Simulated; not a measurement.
# Hg4Cs2, PBE: a self-consistent calculation at fixed positions

Program: an electronic-structure code (development build), plane waves with its own PAW datasets. The cell is a known structure type with other elements put in, at an estimated volume. It was generated, and needn't be a real material.

## Input

Lengths are in Å, energies in eV and positions fractional. Keys for the starting density, mixing and convergence are left out.

```yaml
crystal:
  lattice:
    - [4.422423, 0.0, 0.0]
    - [0.0, 4.422423, 0.0]
    - [0.0, 0.0, 9.057721]
  atoms:
    - { symbol: Hg, position: [0.0, 0.5, 0.33] }
    - { symbol: Hg, position: [0.5, 0.0, 0.67] }
    - { symbol: Hg, position: [0.0, 0.0, 0.0] }
    - { symbol: Hg, position: [0.5, 0.5, 0.0] }
    - { symbol: Cs, position: [0.0, 0.5, 0.735] }
    - { symbol: Cs, position: [0.5, 0.0, 0.265] }
kpoints:
  mp_grid: { grid: [4, 4, 2], shift: [0.0, 0.0, 0.5] }
magnetization:
  spin_polarized: false
scf:
  occupations: { method: fermi_dirac }
  lower_state_search: "off"
hamiltonian:
  pseudopotentials: { kind: paw }
  xc: pbe
basis:
  ecutwfc: 420
```

## Result

- Free energy: -66593.8891 eV per cell, -11098.9815 eV per atom (its zero depends on the PAW datasets)
- Energy extrapolated to zero smearing: -66593.8380 eV per cell
- Valence electrons: 98
- k-points at the start of the run: 6
- Spin: not polarised

Electrons near each atom are the smooth valence density's integral over a sphere (radii in Å: Hg 1.40, Cs 1.40). The spheres may overlap, only waves up to 11 Å⁻¹ are summed, and the values aren't ionic charges.

| Atom | Electrons |
|---|---|
| Hg 1 | 18.61 |
| Hg 2 | 18.61 |
| Hg 3 | 18.63 |
| Hg 4 | 18.63 |
| Cs 5 | 6.78 |
| Cs 6 | 6.78 |

Long-wave Fourier components of the smooth valence density, as its integral over the cell times exp(-iG·r), in electrons:

| h k l | d, Å | Re | Im |
|---|---|---|---|
| 0 0 1 | 9.058 | 18.1 | 0.00 |
| 0 0 2 | 4.529 | 4.57 | 0.00 |
| 0 1 1 | 3.974 | 0.00 | 17.3 |
| 0 1 -1 | 3.974 | 0.00 | -17.3 |
| 1 0 1 | 3.974 | 0.00 | -17.3 |
| 1 0 -1 | 3.974 | 0.00 | 17.3 |
| 0 1 2 | 3.164 | 0.00 | -20.8 |
| 0 1 -2 | 3.164 | 0.00 | 20.8 |
| 1 0 2 | 3.164 | 0.00 | 20.8 |
| 1 0 -2 | 3.164 | 0.00 | -20.8 |
| 1 1 0 | 3.127 | -6.54 | 0.00 |
| 1 -1 0 | 3.127 | -6.54 | 0.00 |
| 0 0 3 | 3.019 | 51.9 | 0.00 |
| 1 1 1 | 2.956 | 37.2 | 0.00 |

This state isn't known to be the ground state.
